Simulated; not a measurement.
# O6Ti2Hg2, PBE: a self-consistent calculation at fixed positions

Program: an electronic-structure code (development build), plane waves with its own PAW datasets. The cell is a slab in vacuum. It was generated, and needn't be a real material.

## Input

Lengths are in Å, energies in eV and positions fractional. Keys for the starting density, mixing and convergence are left out.

```yaml
crystal:
  lattice:
    - [5.365885, 0.0, 0.0]
    - [2.553305, 4.879621, 0.0]
    - [0.0, 0.0, 14.598763]
  atoms:
    - { symbol: O, position: [0.48709, 0.51187, 0.23208] }
    - { symbol: O, position: [0.035847, 0.649871, 0.103649] }
    - { symbol: O, position: [0.988891, 0.495228, 0.275534] }
    - { symbol: O, position: [0.506602, 0.032362, 0.258643] }
    - { symbol: O, position: [0.080704, 0.147417, 0.126957] }
    - { symbol: O, position: [0.60537, 0.136311, 0.070182] }
    - { symbol: Ti, position: [0.971297, 0.002188, 0.025965] }
    - { symbol: Ti, position: [0.286649, 0.328469, 0.164243] }
    - { symbol: Hg, position: [0.662328, 0.615949, 0.100669] }
    - { symbol: Hg, position: [0.952132, 0.985635, 0.256335] }
kpoints:
  mp_grid: { grid: [4, 4, 1], shift: [0.0, 0.0, 0.0] }
magnetization:
  spin_polarized: false
scf:
  occupations: { method: fermi_dirac }
  lower_state_search: "off"
hamiltonian:
  pseudopotentials: { kind: paw }
  xc: pbe
basis:
  ecutwfc: 420
```

## Result

- Free energy: -36024.3485 eV per cell, -3602.4349 eV per atom (its zero depends on the PAW datasets)
- Energy extrapolated to zero smearing: -36024.2058 eV per cell
- Valence electrons: 100
- k-points at the start of the run: 10
- Spin: not polarised

Electrons near each atom are the smooth valence density's integral over a sphere (radii in Å: O 0.95, Ti 1.40, Hg 1.40). The spheres may overlap, only waves up to 11 Å⁻¹ are summed, and the values aren't ionic charges.

| Atom | Electrons |
|---|---|
| O 1 | 5.41 |
| O 2 | 5.68 |
| O 3 | 5.33 |
| O 4 | 5.41 |
| O 5 | 5.71 |
| O 6 | 5.61 |
| Ti 7 | 11.21 |
| Ti 8 | 11.73 |
| Hg 9 | 18.54 |
| Hg 10 | 18.29 |

Long-wave Fourier components of the smooth valence density, as its integral over the cell times exp(-iG·r), in electrons:

| h k l | d, Å | Re | Im |
|---|---|---|---|
| 0 0 1 | 14.599 | 45.8 | -71.3 |
| 0 0 2 | 7.299 | -19.4 | -43.4 |
| 0 1 0 | 4.880 | 6.86 | -0.94 |
| 0 0 3 | 4.866 | -7.34 | -3.20 |
| 1 0 0 | 4.754 | 14.0 | 10.9 |
| 1 1 0 | 4.649 | 7.17 | 3.73 |
| 0 1 1 | 4.628 | -2.82 | -1.95 |
| 0 1 -1 | 4.628 | 1.56 | 4.34 |
| 1 0 1 | 4.521 | 7.08 | -1.26 |
| 1 0 -1 | 4.521 | -1.61 | 17.2 |
| 1 1 1 | 4.430 | 7.30 | -5.73 |
| 1 1 -1 | 4.430 | -1.63 | -0.54 |
| 0 1 2 | 4.057 | -2.29 | 14.6 |
| 0 1 -2 | 4.057 | -2.14 | -5.20 |

This state isn't known to be the ground state.
